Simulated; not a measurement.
# SH2, r2SCAN: a self-consistent calculation at fixed positions

Program: an electronic-structure code (development build), plane waves with its own PAW datasets. The cell is a known structure type with other elements put in, at an estimated volume. It was generated, and needn't be a real material.

## Input

Lengths are in Å, energies in eV and positions fractional. Keys for the starting density, mixing and convergence are left out.

```yaml
crystal:
  lattice:
    - [0.0, 2.901299, 2.901299]
    - [2.901299, 0.0, 2.901299]
    - [2.901299, 2.901299, 0.0]
  atoms:
    - { symbol: S, position: [0.0, 0.0, 0.0] }
    - { symbol: H, position: [0.25, 0.25, 0.25] }
    - { symbol: H, position: [0.75, 0.75, 0.75] }
kpoints:
  mp_grid: { grid: [5, 5, 5], shift: [0.0, 0.0, 0.0] }
magnetization:
  spin_polarized: false
scf:
  occupations: { method: fermi_dirac, width: 0.073 }
  lower_state_search: "off"
hamiltonian:
  pseudopotentials: { kind: paw }
  xc: r2scan
basis:
  ecutwfc: 500
```

## Result

- Free energy: -932.7138 eV per cell, -310.9046 eV per atom (its zero depends on the PAW datasets)
- Energy extrapolated to zero smearing: -932.6951 eV per cell
- Valence electrons: 8
- k-points at the start of the run: 10
- Spin: not polarised

Electrons near each atom are the smooth valence density's integral over a sphere (radii in Å: S 1.32, H 0.66). The spheres may overlap, only waves up to 11 Å⁻¹ are summed, and the values aren't ionic charges.

| Atom | Electrons |
|---|---|
| S 1 | 4.79 |
| H 2 | 0.37 |
| H 3 | 0.37 |

Long-wave Fourier components of the smooth valence density, as its integral over the cell times exp(-iG·r), in electrons:

| h k l | d, Å | Re | Im |
|---|---|---|---|
| 1 1 1 | 3.350 | 2.95 | 0.00 |
| 0 0 1 | 3.350 | 2.95 | 0.00 |
| 0 1 0 | 3.350 | 2.95 | 0.00 |
| 1 0 0 | 3.350 | 2.95 | 0.00 |
| 0 1 1 | 2.901 | 1.36 | 0.00 |
| 1 0 1 | 2.901 | 1.36 | 0.00 |
| 1 1 0 | 2.901 | 1.36 | 0.00 |
| 1 1 2 | 2.051 | 1.40 | 0.00 |
| 1 2 1 | 2.051 | 1.40 | 0.00 |
| 1 -1 0 | 2.051 | 1.40 | 0.00 |
| 2 1 1 | 2.051 | 1.40 | 0.00 |
| 0 1 -1 | 2.051 | 1.40 | 0.00 |
| 1 0 -1 | 2.051 | 1.40 | 0.00 |
| 0 1 2 | 1.750 | 0.32 | 0.00 |

This state isn't known to be the ground state.
